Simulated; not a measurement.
# Ba2CaOsO6, a composed functional: a self-consistent calculation at fixed positions

Program: an electronic-structure code (development build), plane waves with its own PAW datasets. The cell is a slab in vacuum. It was generated, and needn't be a real material.

## Input

Lengths are in Å, energies in eV and positions fractional. Keys for the starting density, mixing and convergence are left out.

```yaml
crystal:
  lattice:
    - [5.758706, 0.0, 0.0]
    - [2.862822, -4.999098, 0.0]
    - [0.0, 0.0, 15.789346]
  atoms:
    - { symbol: Ba, position: [0.438738, 0.447841, 0.188974] }
    - { symbol: Ba, position: [0.782437, 0.787244, 0.035655] }
    - { symbol: Ca, position: [0.791151, 0.79559, 0.260917] }
    - { symbol: Os, position: [0.131333, 0.118909, 0.116485] }
    - { symbol: O, position: [0.953647, 0.429574, 0.180427] }
    - { symbol: O, position: [0.282156, 0.28447, 0.042597] }
    - { symbol: O, position: [0.283118, 0.816244, 0.045203] }
    - { symbol: O, position: [0.987168, 0.955196, 0.185318] }
    - { symbol: O, position: [0.450651, 0.970648, 0.175913] }
    - { symbol: O, position: [0.808222, 0.286216, 0.047069] }
kpoints:
  mp_grid: { grid: [4, 4, 1], shift: [0.0, 0.0, 0.0] }
magnetization:
  spin_polarized: false
scf:
  occupations: { method: cold, width: 0.2823 }
  lower_state_search: "off"
hamiltonian:
  pseudopotentials: { kind: paw }
  xc: { exchange: r2scan, correlation: pbe }
basis:
  ecutwfc: 500
```

## Result

- Free energy: -28560.3742 eV per cell, -2856.0374 eV per atom (its zero depends on the PAW datasets)
- Energy extrapolated to zero smearing: -28560.3317 eV per cell
- Valence electrons: 82
- k-points at the start of the run: 10
- Spin: not polarised

Electrons near each atom are the smooth valence density's integral over a sphere (radii in Å: Ba 1.40, Ca 1.40, Os 1.40, O 0.95). The spheres may overlap, only waves up to 11 Å⁻¹ are summed, and the values aren't ionic charges.

| Atom | Electrons |
|---|---|
| Ba 1 | 7.37 |
| Ba 2 | 7.33 |
| Ca 3 | 8.69 |
| Os 4 | 16.05 |
| O 5 | 5.81 |
| O 6 | 5.64 |
| O 7 | 5.68 |
| O 8 | 5.80 |
| O 9 | 5.83 |
| O 10 | 5.64 |

Long-wave Fourier components of the smooth valence density, as its integral over the cell times exp(-iG·r), in electrons:

| h k l | d, Å | Re | Im |
|---|---|---|---|
| 0 0 1 | 15.789 | 48.7 | -52.2 |
| 0 0 2 | 7.895 | -1.96 | -45.5 |
| 0 0 3 | 5.263 | -11.9 | -12.4 |
| 0 1 0 | 4.999 | 12.3 | -2.77 |
| 1 0 0 | 4.997 | 11.1 | -3.40 |
| 1 1 0 | 4.983 | -7.12 | -10.1 |
| 0 1 1 | 4.766 | 7.58 | -15.2 |
| 0 1 -1 | 4.766 | 8.07 | 1.13 |
| 1 0 1 | 4.764 | 6.16 | -15.1 |
| 1 0 -1 | 4.764 | 7.41 | 0.08 |
| 1 1 1 | 4.752 | -6.32 | -5.61 |
| 1 1 -1 | 4.752 | 3.79 | -16.4 |
| 0 1 2 | 4.223 | -10.2 | -15.4 |
| 0 1 -2 | 4.223 | 10.1 | 2.72 |

This state isn't known to be the ground state.
